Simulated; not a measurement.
# Cs2La2Cd2Te6, a composed functional: a self-consistent calculation at fixed positions

Program: an electronic-structure code (development build), plane waves with its own PAW datasets. The cell is a slab in vacuum. It was generated, and needn't be a real material.

## Input

Lengths are in Å, energies in eV and positions fractional. Keys for the starting density, mixing and convergence are left out.

```yaml
crystal:
  lattice:
    - [14.936984, 0.0, 0.0]
    - [0.680966, -4.594907, 0.0]
    - [0.0, 0.0, 16.118093]
  atoms:
    - { symbol: Cs, position: [0.352358, 0.839803, 0.149193] }
    - { symbol: Cs, position: [0.015015, 0.535053, 0.357569] }
    - { symbol: La, position: [0.678888, 0.140299, 0.226707] }
    - { symbol: La, position: [0.033203, 0.007602, 0.027617] }
    - { symbol: Cd, position: [0.558902, 0.702648, 0.399634] }
    - { symbol: Cd, position: [0.84393, 0.686843, 0.1275] }
    - { symbol: Te, position: [0.469149, 0.261878, 0.298697] }
    - { symbol: Te, position: [0.903161, 0.093925, 0.1993] }
    - { symbol: Te, position: [0.734957, 0.65784, 0.382619] }
    - { symbol: Te, position: [0.240317, 0.921553, 0.37305] }
    - { symbol: Te, position: [0.649786, 0.705628, 0.112072] }
    - { symbol: Te, position: [0.15604, 0.458374, 0.105945] }
kpoints:
  mp_grid: { grid: [2, 4, 1], shift: [0.0, 0.0, 0.0] }
magnetization:
  spin_polarized: false
scf:
  occupations: { method: gaussian, width: 0.0131 }
  lower_state_search: "off"
hamiltonian:
  pseudopotentials: { kind: paw }
  xc:
    exchange: { pbe: { weight: 1.0, kappa: 0.667, mu: 0.2645 } }
    correlation: lda
basis:
  ecutwfc: 420
```

## Result

- Free energy: -83382.8830 eV per cell, -6948.5736 eV per atom (its zero depends on the PAW datasets)
- Energy extrapolated to zero smearing: -83382.8817 eV per cell
- Valence electrons: 176
- k-points at the start of the run: 6
- Spin: not polarised

Electrons near each atom are the smooth valence density's integral over a sphere (radii in Å: Cs 1.40, La 1.40, Cd 1.40, Te 1.40). The spheres may overlap, only waves up to 11 Å⁻¹ are summed, and the values aren't ionic charges.

| Atom | Electrons |
|---|---|
| Cs 1 | 6.68 |
| Cs 2 | 6.67 |
| La 3 | 8.23 |
| La 4 | 8.14 |
| Cd 5 | 18.63 |
| Cd 6 | 18.84 |
| Te 7 | 14.11 |
| Te 8 | 14.29 |
| Te 9 | 14.17 |
| Te 10 | 13.95 |
| Te 11 | 14.28 |
| Te 12 | 14.16 |

Long-wave Fourier components of the smooth valence density, as its integral over the cell times exp(-iG·r), in electrons:

| h k l | d, Å | Re | Im |
|---|---|---|---|
| 0 0 1 | 16.118 | 11.1 | -123 |
| 1 0 0 | 14.776 | -2.09 | 28.5 |
| 1 0 1 | 10.892 | 54.8 | 10.3 |
| 1 0 -1 | 10.892 | 8.51 | -2.23 |
| 0 0 2 | 8.059 | -15.8 | -6.41 |
| 2 0 0 | 7.388 | -6.62 | -13.2 |
| 1 0 2 | 7.075 | 20.6 | -42.1 |
| 1 0 -2 | 7.075 | -3.85 | 23.4 |
| 2 0 1 | 6.716 | -4.05 | 12.6 |
| 2 0 -1 | 6.716 | -3.43 | 1.16 |
| 2 0 2 | 5.446 | 12.5 | -10.2 |
| 2 0 -2 | 5.446 | -17.7 | -34.3 |
| 0 0 3 | 5.373 | 0.95 | -57.5 |
| 1 0 3 | 5.049 | -9.17 | -20.1 |

This state isn't known to be the ground state.
